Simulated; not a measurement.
# Si, PBE: a self-consistent calculation at fixed positions

Program: an electronic-structure code (development build), plane waves with its own PAW datasets. The system is an isolated atom, molecule or cluster in a periodic box.

## Input

Lengths are in Å, energies in eV and positions fractional. Keys for the starting density, mixing and convergence are left out.

```yaml
crystal:
  lattice:
    - [10.467023, 0.0, 0.0]
    - [0.0, 10.436991, 0.0]
    - [0.0, 0.0, 10.689082]
  atoms:
    - { symbol: Si, position: [0.825868, 0.872602, 0.05185] }
kpoints:
  mp_grid: { grid: [1, 1, 1], shift: [0.0, 0.0, 0.0] }
magnetization:
  spin_polarized: false
scf:
  occupations: { method: fermi_dirac }
  lower_state_search: "off"
hamiltonian:
  pseudopotentials: { kind: paw }
  xc: pbe
basis:
  ecutwfc: 420
```

## Result

- Free energy: -630.7776 eV per cell, -630.7776 eV per atom (its zero depends on the PAW datasets)
- Energy extrapolated to zero smearing: -630.5866 eV per cell
- Valence electrons: 4
- k-points at the start of the run: 1
- Spin: not polarised

Electrons near each atom are the smooth valence density's integral over a sphere (radii in Å: Si 1.40). The spheres may overlap, only waves up to 11 Å⁻¹ are summed, and the values aren't ionic charges.

| Atom | Electrons |
|---|---|
| Si 1 | 2.54 |

Long-wave Fourier components of the smooth valence density, as its integral over the cell times exp(-iG·r), in electrons:

| h k l | d, Å | Re | Im |
|---|---|---|---|
| 0 0 1 | 10.689 | 3.37 | -1.14 |
| 1 0 0 | 10.467 | 1.62 | 3.14 |
| 0 1 0 | 10.437 | 2.46 | 2.54 |
| 1 0 1 | 7.479 | 2.26 | 2.19 |
| 1 0 -1 | 7.479 | 0.47 | 3.11 |
| 0 1 1 | 7.468 | 2.80 | 1.44 |
| 0 1 -1 | 7.468 | 1.35 | 2.84 |
| 1 1 0 | 7.391 | -1.00 | 2.97 |
| 1 -1 0 | 7.391 | 3.00 | 0.91 |
| 1 1 1 | 6.079 | 0.01 | 2.80 |
| 1 1 -1 | 6.079 | -1.69 | 2.23 |
| 1 -1 1 | 6.079 | 2.79 | -0.09 |
| 1 -1 -1 | 6.079 | 2.28 | 1.62 |
| 0 0 2 | 5.345 | 2.01 | -1.53 |

This state isn't known to be the ground state.
